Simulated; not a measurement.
# Cu2Ce2Ge2, a composed functional: a self-consistent calculation at fixed positions

Program: an electronic-structure code (development build), plane waves with its own PAW datasets. The cell is a known structure type with other elements put in, at an estimated volume. It was generated, and needn't be a real material.

## Input

Lengths are in Å, energies in eV and positions fractional. Keys for the starting density, mixing and convergence are left out.

```yaml
crystal:
  lattice:
    - [2.20763148, 3.8237262, 0.0]
    - [-2.20763148, 3.8237262, 0.0]
    - [0.0, 0.0, 7.57714313]
  atoms:
    - { symbol: Cu, position: [0.3333, 0.3334, 0.25] }
    - { symbol: Cu, position: [0.6666, 0.6667, 0.75] }
    - { symbol: Ce, position: [0.0, 0.0, 0.0] }
    - { symbol: Ce, position: [0.0, 0.0, 0.5] }
    - { symbol: Ge, position: [0.3333, 0.3334, 0.75] }
    - { symbol: Ge, position: [0.6666, 0.6667, 0.25] }
kpoints:
  mp_grid: { grid: [5, 5, 3], shift: [0.0, 0.0, 0.5] }
magnetization:
  spin_polarized: false
scf:
  occupations: { method: fermi_dirac }
  lower_state_search: "off"
hamiltonian:
  pseudopotentials: { kind: paw }
  xc: { exchange: { pbe: 0.83, rpbe: 0.17 }, correlation: lda }
basis:
  ecutwfc: 420
```

## Result

- Free energy: -35268.9197 eV per cell, -5878.1533 eV per atom (its zero depends on the PAW datasets)
- Energy extrapolated to zero smearing: -35268.6660 eV per cell
- Valence electrons: 90
- k-points at the start of the run: 18
- Spin: not polarised

Electrons near each atom are the smooth valence density's integral over a sphere (radii in Å: Cu 1.40, Ce 1.40, Ge 1.40). The spheres may overlap, only waves up to 11 Å⁻¹ are summed, and the values aren't ionic charges.

| Atom | Electrons |
|---|---|
| Cu 1 | 18.59 |
| Cu 2 | 18.59 |
| Ce 3 | 9.43 |
| Ce 4 | 9.43 |
| Ge 5 | 13.12 |
| Ge 6 | 13.12 |

Long-wave Fourier components of the smooth valence density, as its integral over the cell times exp(-iG·r), in electrons:

| h k l | d, Å | Re | Im |
|---|---|---|---|
| 1 0 0 | 3.824 | -14.2 | -0.01 |
| 0 1 0 | 3.824 | -14.2 | 0.01 |
| 1 1 0 | 3.824 | -14.2 | 0.00 |
| 0 0 2 | 3.789 | -41.1 | 0.00 |
| 0 1 1 | 3.414 | -8.54 | 0.00 |
| 0 1 -1 | 3.414 | 8.54 | 0.00 |
| 1 0 1 | 3.414 | -8.54 | 0.00 |
| 1 0 -1 | 3.414 | 8.54 | 0.00 |
| 1 1 1 | 3.414 | 8.54 | 0.00 |
| 1 1 -1 | 3.414 | -8.54 | 0.00 |
| 0 1 2 | 2.691 | 30.4 | -0.01 |
| 0 1 -2 | 2.691 | 30.4 | -0.01 |
| 1 0 2 | 2.691 | 30.4 | 0.01 |
| 1 0 -2 | 2.691 | 30.4 | 0.01 |

This state isn't known to be the ground state.
